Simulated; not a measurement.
# O, r2SCAN: a self-consistent calculation at fixed positions

Program: an electronic-structure code (development build), plane waves with its own PAW datasets. The system is an isolated atom, molecule or cluster in a periodic box.

## Input

Lengths are in Å, energies in eV and positions fractional. Keys for the starting density, mixing and convergence are left out.

```yaml
crystal:
  lattice:
    - [9.456573, 0.0, 0.0]
    - [0.0, 10.600651, 0.0]
    - [0.0, 0.0, 11.536684]
  atoms:
    - { symbol: O, position: [0.9176, 0.901104, 0.604278] }
kpoints:
  mp_grid: { grid: [1, 1, 1], shift: [0.0, 0.0, 0.0] }
magnetization:
  spin_polarized: false
scf:
  occupations: { method: fermi_dirac }
  lower_state_search: "off"
hamiltonian:
  pseudopotentials: { kind: paw }
  xc: r2scan
basis:
  ecutwfc: 500
```

## Result

- Free energy: -560.6442 eV per cell, -560.6442 eV per atom (its zero depends on the PAW datasets)
- Energy extrapolated to zero smearing: -560.4533 eV per cell
- Valence electrons: 6
- k-points at the start of the run: 1
- Spin: not polarised

Electrons near each atom are the smooth valence density's integral over a sphere (radii in Å: O 0.95). The spheres may overlap, only waves up to 11 Å⁻¹ are summed, and the values aren't ionic charges.

| Atom | Electrons |
|---|---|
| O 1 | 5.02 |

Long-wave Fourier components of the smooth valence density, as its integral over the cell times exp(-iG·r), in electrons:

| h k l | d, Å | Re | Im |
|---|---|---|---|
| 0 0 1 | 11.537 | -4.63 | 3.56 |
| 0 1 0 | 10.601 | 4.73 | 3.39 |
| 1 0 0 | 9.457 | 5.01 | 2.85 |
| 0 1 1 | 7.806 | -5.66 | 0.19 |
| 0 1 -1 | 7.806 | -1.64 | -5.42 |
| 1 0 1 | 7.314 | -5.57 | 0.77 |
| 1 0 -1 | 7.314 | -2.18 | -5.18 |
| 1 1 0 | 7.057 | 2.34 | 5.08 |
| 1 -1 0 | 7.057 | 5.57 | -0.58 |
| 1 1 1 | 6.020 | -4.83 | -2.54 |
| 1 1 -1 | 6.020 | 1.21 | -5.32 |
| 1 -1 1 | 6.020 | -3.96 | 3.75 |
| 1 -1 -1 | 6.020 | -4.64 | -2.86 |
| 0 0 2 | 5.768 | 1.39 | -5.23 |

This state isn't known to be the ground state.
